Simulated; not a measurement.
# Ga2Ge2Li2, a composed functional: a self-consistent calculation at fixed positions

Program: an electronic-structure code (development build), plane waves with its own PAW datasets. The cell is strained, with displaced atoms. It was generated, and needn't be a real material.

## Input

Lengths are in Å, energies in eV and positions fractional. Keys for the starting density, mixing and convergence are left out.

```yaml
crystal:
  lattice:
    - [3.914344, 0.034304, 0.107795]
    - [-1.927464, 3.557531, -0.138101]
    - [0.175132, -0.157967, 6.987401]
  atoms:
    - { symbol: Ga, position: [0.327388, 0.660739, 0.059355] }
    - { symbol: Ga, position: [0.667953, 0.318373, 0.561635] }
    - { symbol: Ge, position: [0.317807, 0.656878, 0.444409] }
    - { symbol: Ge, position: [0.675736, 0.339111, 0.948376] }
    - { symbol: Li, position: [0.990721, 0.991277, 0.240761] }
    - { symbol: Li, position: [0.994275, 0.994564, 0.751777] }
kpoints:
  mp_grid: { grid: [3, 3, 2], shift: [0, 0, 0] }
magnetization:
  spin_polarized: false
scf:
  occupations: { method: fermi_dirac }
hamiltonian:
  pseudopotentials: { kind: paw }
  xc: { exchange: pbe, correlation: pbe, exx: { coeff: 0.24 } }
basis:
  ecutwfc: 420
```

## Result

The hybrid ran on the mesh above. Its free energy and density were then corrected to a 5×5×3 mesh, by adding the change that a PBE run showed between the two meshes.

- Free energy: -16569.4670 eV per cell, -2761.5778 eV per atom (its zero depends on the PAW datasets)
- Valence electrons: 60
- k-points at the start of the run: 10
- Spin: not polarised

Electrons near each atom are the smooth valence density's integral over a sphere (radii in Å: Ga 1.40, Ge 1.40, Li 1.40). The spheres may overlap, only waves up to 11 Å⁻¹ are summed, and the values aren't ionic charges.

| Atom | Electrons |
|---|---|
| Ga 1 | 12.27 |
| Ga 2 | 12.23 |
| Ge 3 | 13.15 |
| Ge 4 | 13.18 |
| Li 5 | 2.80 |
| Li 6 | 2.81 |

Long-wave Fourier components of the smooth valence density, as the integral over the cell of the density times exp(-iG·r), in electrons:

| h k l | d, Å | Re | Im |
|---|---|---|---|
| 0 0 1 | 6.974 | 0.34 | -0.14 |
| 0 1 0 | 3.571 | -17.0 | -0.58 |
| 0 0 2 | 3.487 | 26.7 | -0.58 |
| 1 0 0 | 3.457 | -14.5 | -0.13 |
| 1 -1 0 | 3.403 | -17.5 | 0.45 |
| 0 1 -1 | 3.241 | -12.6 | -1.20 |
| 1 -1 1 | 3.144 | 12.3 | -1.71 |
| 1 0 1 | 3.128 | -12.0 | 1.63 |
| 0 1 1 | 3.120 | 10.9 | -0.07 |
| 1 0 -1 | 3.068 | 11.8 | 1.91 |
| 1 -1 -1 | 2.979 | -10.2 | -1.23 |
| 0 1 -2 | 2.556 | -15.8 | 0.00 |
| 1 -1 2 | 2.523 | -16.9 | 0.46 |
| 1 0 2 | 2.486 | -14.2 | 0.34 |

This state isn't known to be the ground state.
